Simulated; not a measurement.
# Pb8Lu4, PBE with spin-orbit coupling: a self-consistent calculation at fixed positions

Program: an electronic-structure code (development build), plane waves with its own PAW datasets. The cell is a known structure type with other elements put in, at an estimated volume. It was generated, and needn't be a real material.

## Input

Lengths are in Å, energies in eV and positions fractional. Keys for the starting density, mixing and convergence are left out.

```yaml
crystal:
  lattice:
    - [6.43284, 0.0, 0.0]
    - [-3.21642, 5.571004, 0.0]
    - [0.0, 0.0, 10.392997]
  atoms:
    - { symbol: Pb, position: [0.833, 0.666, 0.25] }
    - { symbol: Pb, position: [0.167, 0.833, 0.75] }
    - { symbol: Pb, position: [0.334, 0.167, 0.25] }
    - { symbol: Pb, position: [0.167, 0.334, 0.75] }
    - { symbol: Pb, position: [0.833, 0.167, 0.25] }
    - { symbol: Pb, position: [0.666, 0.833, 0.75] }
    - { symbol: Lu, position: [0.3333, 0.6667, 0.063] }
    - { symbol: Lu, position: [0.6666, 0.3333, 0.563] }
    - { symbol: Lu, position: [0.3333, 0.6667, 0.437] }
    - { symbol: Lu, position: [0.6667, 0.3334, 0.937] }
    - { symbol: Pb, position: [0.0, 0.0, 0.0] }
    - { symbol: Pb, position: [0.0, 0.0, 0.5] }
kpoints:
  mp_grid: { grid: [3, 3, 2], shift: [0.0, 0.0, 0.0] }
magnetization:
  noncollinear: true
  spin_orbit: true
scf:
  occupations: { method: fermi_dirac }
hamiltonian:
  pseudopotentials: { kind: paw_fr }
  xc: pbe
basis:
  ecutwfc: 420
```

## Result

- Free energy: -154558.6411 eV per cell, -12879.8868 eV per atom (its zero depends on the PAW datasets)
- Energy extrapolated to zero smearing: -154558.5344 eV per cell
- Valence electrons: 212
- k-points at the start of the run: 8
- Spin: spinor wavefunctions, with every site's spin moment under 0.01 μB

Electrons near each atom are the smooth valence density's integral over a sphere (radii in Å: Pb 1.40, Lu 1.40). The spheres may overlap, only waves up to 11 Å⁻¹ are summed, and the values aren't ionic charges.

| Atom | Electrons |
|---|---|
| Pb 1 | 12.10 |
| Pb 2 | 12.10 |
| Pb 3 | 12.10 |
| Pb 4 | 12.10 |
| Pb 5 | 12.10 |
| Pb 6 | 12.10 |
| Lu 7 | 22.60 |
| Lu 8 | 22.60 |
| Lu 9 | 22.60 |
| Lu 10 | 22.60 |
| Pb 11 | 12.09 |
| Pb 12 | 12.09 |

Long-wave Fourier components of the smooth valence density, as its integral over the cell times exp(-iG·r), in electrons:

| h k l | d, Å | Re | Im |
|---|---|---|---|
| 0 1 0 | 5.571 | -9.55 | 0.01 |
| 1 0 0 | 5.571 | -9.55 | -0.01 |
| 1 -1 0 | 5.571 | -9.57 | -0.01 |
| 0 0 2 | 5.197 | 15.9 | 0.00 |
| 0 1 1 | 4.910 | 9.30 | 0.00 |
| 0 1 -1 | 4.910 | -9.33 | 0.01 |
| 1 0 1 | 4.910 | -9.30 | 0.00 |
| 1 0 -1 | 4.910 | 9.33 | 0.01 |
| 1 -1 1 | 4.910 | 9.31 | 0.01 |
| 1 -1 -1 | 4.910 | -9.31 | -0.01 |
| 0 1 2 | 3.800 | -17.5 | 0.00 |
| 0 1 -2 | 3.800 | -17.5 | 0.01 |
| 1 0 2 | 3.800 | -17.5 | 0.00 |
| 1 0 -2 | 3.800 | -17.5 | -0.01 |

This state isn't known to be the ground state.
